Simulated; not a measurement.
# MgAlF5, a composed functional: a self-consistent calculation at fixed positions

Program: an electronic-structure code (development build), plane waves with its own PAW datasets. The cell is a known structure type with other elements put in, at an estimated volume, with no exact symmetry. It was generated, and needn't be a real material.

## Input

Lengths are in Å, energies in eV and positions fractional. Keys for the starting density, mixing and convergence are left out.

```yaml
crystal:
  lattice:
    - [-0.01260705, -0.0374209, 3.50811586]
    - [3.46078778, -3.02067795, 1.77346256]
    - [3.4875689, 3.03750299, -1.79932343]
  atoms:
    - { symbol: Mg, position: [0.033219, 0.990065, 0.026763] }
    - { symbol: Al, position: [0.980183, 0.498714, 0.49903] }
    - { symbol: F, position: [0.97593, 0.757502, 0.734026] }
    - { symbol: F, position: [0.990884, 0.265834, 0.253419] }
    - { symbol: F, position: [0.520125, 0.485453, 0.526652] }
    - { symbol: F, position: [0.727352, 0.790363, 0.201107] }
    - { symbol: F, position: [0.28074, 0.232649, 0.815839] }
kpoints:
  mp_grid: { grid: [6, 4, 4], shift: [0.5, 0.0, 0.5] }
magnetization:
  spin_polarized: false
scf:
  occupations: { method: fermi_dirac }
  lower_state_search: "off"
hamiltonian:
  pseudopotentials: { kind: paw }
  xc: { exchange: { rpbe: 0.35, pbe: 0.65 }, correlation: pbe }
basis:
  ecutwfc: 420
```

## Result

- Free energy: -6518.2864 eV per cell, -931.1838 eV per atom (its zero depends on the PAW datasets)
- Energy extrapolated to zero smearing: -6518.2864 eV per cell
- Valence electrons: 48
- k-points at the start of the run: 48
- Spin: not polarised

Electrons near each atom are the smooth valence density's integral over a sphere (radii in Å: Mg 1.40, Al 1.40, F 0.96). The spheres may overlap, only waves up to 11 Å⁻¹ are summed, and the values aren't ionic charges.

| Atom | Electrons |
|---|---|
| Mg 1 | 10.10 |
| Al 2 | 6.09 |
| F 3 | 6.86 |
| F 4 | 6.89 |
| F 5 | 6.88 |
| F 6 | 6.83 |
| F 7 | 6.82 |

Long-wave Fourier components of the smooth valence density, as its integral over the cell times exp(-iG·r), in electrons:

| h k l | d, Å | Re | Im |
|---|---|---|---|
| 0 0 1 | 4.560 | 4.24 | -0.51 |
| 0 1 0 | 4.539 | 2.52 | -0.26 |
| 0 1 1 | 3.474 | 13.6 | -2.28 |
| 1 0 -1 | 3.140 | 1.03 | -0.46 |
| 1 1 0 | 3.122 | 0.15 | -0.24 |
| 1 1 -1 | 3.059 | 9.13 | -0.42 |
| 0 1 -1 | 3.010 | 14.2 | 1.96 |
| 1 0 0 | 3.003 | 11.0 | 0.49 |
| 1 0 -2 | 2.306 | -12.3 | -0.76 |
| 1 2 0 | 2.286 | -9.23 | -0.07 |
| 0 0 2 | 2.280 | -5.67 | -3.55 |
| 1 -1 -1 | 2.276 | -7.30 | -1.64 |
| 0 2 0 | 2.270 | -6.76 | 4.17 |
| 1 1 1 | 2.267 | -10.6 | -1.17 |

This state isn't known to be the ground state.
